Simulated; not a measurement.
# PbPd, r2SCANh: a self-consistent calculation at fixed positions

Program: an electronic-structure code (development build), plane waves with its own PAW datasets. The cell is a known structure type with other elements put in, at an estimated volume. It was generated, and needn't be a real material.

## Input

Lengths are in Å, energies in eV and positions fractional. Keys for the starting density, mixing and convergence are left out.

```yaml
crystal:
  lattice:
    - [3.567776, 0.0, 0.0]
    - [0.0, 3.567776, 0.0]
    - [0.0, 0.0, 3.567776]
  atoms:
    - { symbol: Pb, position: [0.5, 0.5, 0.5] }
    - { symbol: Pd, position: [0.0, 0.0, 0.0] }
kpoints:
  mp_grid: { grid: [3, 3, 3], shift: [0, 0, 0] }
magnetization:
  spin_polarized: false
scf:
  occupations: { method: fermi_dirac }
hamiltonian:
  pseudopotentials: { kind: paw }
  xc: r2scanh
basis:
  ecutwfc: 500
```

## Result

The hybrid ran on the mesh above. Its free energy and density were then corrected to a 5×5×5 mesh, by adding the change that an r2SCAN run showed between the two meshes.

- Free energy: -18905.3630 eV per cell, -9452.6815 eV per atom (its zero depends on the PAW datasets)
- Valence electrons: 32
- k-points at the start of the run: 4
- Spin: not polarised

Electrons near each atom are the smooth valence density's integral over a sphere (radii in Å: Pb 1.40, Pd 1.40). The spheres may overlap, only waves up to 11 Å⁻¹ are summed, and the values aren't ionic charges.

| Atom | Electrons |
|---|---|
| Pb 1 | 11.93 |
| Pd 2 | 17.13 |

Long-wave Fourier components of the smooth valence density, as the integral over the cell of the density times exp(-iG·r), in electrons:

| h k l | d, Å | Re | Im |
|---|---|---|---|
| 0 0 1 | 3.568 | 4.43 | 0.00 |
| 0 1 0 | 3.568 | 4.43 | 0.00 |
| 1 0 0 | 3.568 | 4.43 | 0.00 |
| 0 1 1 | 2.523 | 16.1 | 0.00 |
| 0 1 -1 | 2.523 | 16.1 | 0.00 |
| 1 0 1 | 2.523 | 16.1 | 0.00 |
| 1 0 -1 | 2.523 | 16.1 | 0.00 |
| 1 1 0 | 2.523 | 16.1 | 0.00 |
| 1 -1 0 | 2.523 | 16.1 | 0.00 |
| 1 1 1 | 2.060 | 3.27 | 0.00 |
| 1 1 -1 | 2.060 | 3.27 | 0.00 |
| 1 -1 1 | 2.060 | 3.27 | 0.00 |
| 1 -1 -1 | 2.060 | 3.27 | 0.00 |
| 0 0 2 | 1.784 | 9.62 | 0.00 |

This state isn't known to be the ground state.
